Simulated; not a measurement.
# TaSe2Pb, PBEsol: a self-consistent calculation at fixed positions

Program: an electronic-structure code (development build), plane waves with its own PAW datasets. The cell is strained, with displaced atoms. It was generated, and needn't be a real material.

## Input

Lengths are in Å, energies in eV and positions fractional. Keys for the starting density, mixing and convergence are left out.

```yaml
crystal:
  lattice:
    - [3.435846, 0.010274, -0.033206]
    - [-1.709025, 3.050243, 0.052236]
    - [-0.090255, 0.111832, 9.634437]
  atoms:
    - { symbol: Ta, position: [0.345469, 0.689541, 0.530232] }
    - { symbol: Se, position: [0.959899, 0.974801, 0.313916] }
    - { symbol: Se, position: [0.015173, 0.004802, 0.701709] }
    - { symbol: Pb, position: [0.977607, 0.969344, 0.997471] }
kpoints:
  mp_grid: { grid: [6, 6, 2], shift: [0.0, 0.0, 0.5] }
magnetization:
  spin_polarized: false
scf:
  occupations: { method: gaussian, width: 0.0644 }
  lower_state_search: "off"
hamiltonian:
  pseudopotentials: { kind: paw }
  xc: pbesol
basis:
  ecutwfc: 420
```

## Result

- Free energy: -32411.5464 eV per cell, -8102.8866 eV per atom (its zero depends on the PAW datasets)
- Energy extrapolated to zero smearing: -32411.5407 eV per cell
- Valence electrons: 59
- k-points at the start of the run: 36
- Spin: not polarised

Electrons near each atom are the smooth valence density's integral over a sphere (radii in Å: Ta 1.40, Se 1.40, Pb 1.40). The spheres may overlap, only waves up to 11 Å⁻¹ are summed, and the values aren't ionic charges.

| Atom | Electrons |
|---|---|
| Ta 1 | 11.01 |
| Se 2 | 14.88 |
| Se 3 | 15.20 |
| Pb 4 | 11.93 |

Long-wave Fourier components of the smooth valence density, as the integral over the cell of the density times exp(-iG·r), in electrons:

| h k l | d, Å | Re | Im |
|---|---|---|---|
| 0 0 1 | 9.631 | -9.39 | 2.96 |
| 0 0 2 | 4.816 | -1.00 | -1.19 |
| 0 0 3 | 3.210 | 21.8 | 1.28 |
| 0 1 0 | 3.055 | 26.8 | 9.01 |
| 1 0 0 | 3.002 | 25.0 | -2.64 |
| 1 -1 0 | 2.986 | 25.3 | 5.27 |
| 0 1 1 | 2.932 | 2.79 | -4.75 |
| 0 1 -1 | 2.892 | 1.30 | -5.02 |
| 1 -1 -1 | 2.875 | 2.62 | -5.40 |
| 1 0 -1 | 2.871 | -1.03 | 5.12 |
| 1 0 1 | 2.862 | 7.60 | 5.28 |
| 1 -1 1 | 2.830 | 3.69 | -5.55 |
| 0 1 2 | 2.607 | -9.89 | 7.35 |
| 1 -1 -2 | 2.571 | -11.9 | 0.87 |

This state isn't known to be the ground state.
